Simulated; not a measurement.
# Sb3CuHf2, r2SCAN +U: a self-consistent calculation at fixed positions

Program: an electronic-structure code (development build), plane waves with its own PAW datasets. The cell is strained, with displaced atoms. It was generated, and needn't be a real material.

## Input

Lengths are in Å, energies in eV and positions fractional. Keys for the starting density, mixing and convergence are left out.

```yaml
crystal:
  lattice:
    - [4.002914, -0.006021, -0.002045]
    - [-0.006021, 4.024145, 0.005317]
    - [-0.004482, 0.011652, 8.713203]
  atoms:
    - { symbol: Sb, position: [0.506158, 0.47661, 0.010454] }
    - { symbol: Cu, position: [0.024131, 0.975951, 0.001905] }
    - { symbol: Hf, position: [0.955374, 0.483637, 0.704386] }
    - { symbol: Hf, position: [0.493138, 0.009238, 0.25134] }
    - { symbol: Sb, position: [0.065918, 0.495731, 0.377795] }
    - { symbol: Sb, position: [0.527876, 0.009035, 0.591732] }
kpoints:
  mp_grid: { grid: [5, 5, 2], shift: [0.5, 0.0, 0.5] }
magnetization:
  spin_polarized: false
scf:
  occupations: { method: fermi_dirac, width: 0.0805 }
  lower_state_search: "off"
hamiltonian:
  pseudopotentials: { kind: paw }
  xc: r2scan
  hubbard:
    projectors: all-electron-ortho-atomic
    sites: [{ species: Hf, l: d, u_eff: 4.19 }]
basis:
  ecutwfc: 500
```

## Result

- Free energy: -57587.4578 eV per cell, -9597.9096 eV per atom (its zero depends on the PAW datasets)
- Energy extrapolated to zero smearing: -57587.4303 eV per cell
- Valence electrons: 116
- k-points at the start of the run: 25
- Spin: not polarised

Electrons near each atom are the smooth valence density's integral over a sphere (radii in Å: Sb 1.40, Cu 1.40, Hf 1.40). The spheres may overlap, only waves up to 11 Å⁻¹ are summed, and the values aren't ionic charges.

| Atom | Electrons |
|---|---|
| Sb 1 | 13.20 |
| Cu 2 | 18.37 |
| Hf 3 | 23.73 |
| Hf 4 | 23.81 |
| Sb 5 | 13.33 |
| Sb 6 | 13.34 |

Eigenvalues of the Hubbard occupation matrices (for one spin):

- Hf 3 5d: 0.12 0.20 0.20 0.40 0.42
- Hf 4 5d: 0.19 0.23 0.29 0.34 0.40

Long-wave Fourier components of the smooth valence density, as its integral over the cell times exp(-iG·r), in electrons:

| h k l | d, Å | Re | Im |
|---|---|---|---|
| 0 0 1 | 8.713 | 3.38 | -4.25 |
| 0 0 2 | 4.357 | -5.50 | -12.0 |
| 0 1 0 | 4.024 | 5.31 | -3.34 |
| 1 0 0 | 4.003 | 3.46 | 0.18 |
| 0 1 1 | 3.657 | 10.3 | -22.3 |
| 0 1 -1 | 3.650 | 8.65 | 26.6 |
| 1 0 -1 | 3.639 | 11.8 | -27.5 |
| 1 0 1 | 3.636 | -7.97 | 23.4 |
| 0 1 2 | 2.960 | 4.86 | -3.33 |
| 0 1 -2 | 2.952 | 7.47 | 9.67 |
| 1 0 -2 | 2.949 | -1.84 | -12.0 |
| 1 0 2 | 2.946 | 13.3 | 2.93 |
| 0 0 3 | 2.904 | 43.4 | 5.80 |
| 1 -1 0 | 2.842 | -27.3 | -5.89 |

This state isn't known to be the ground state.
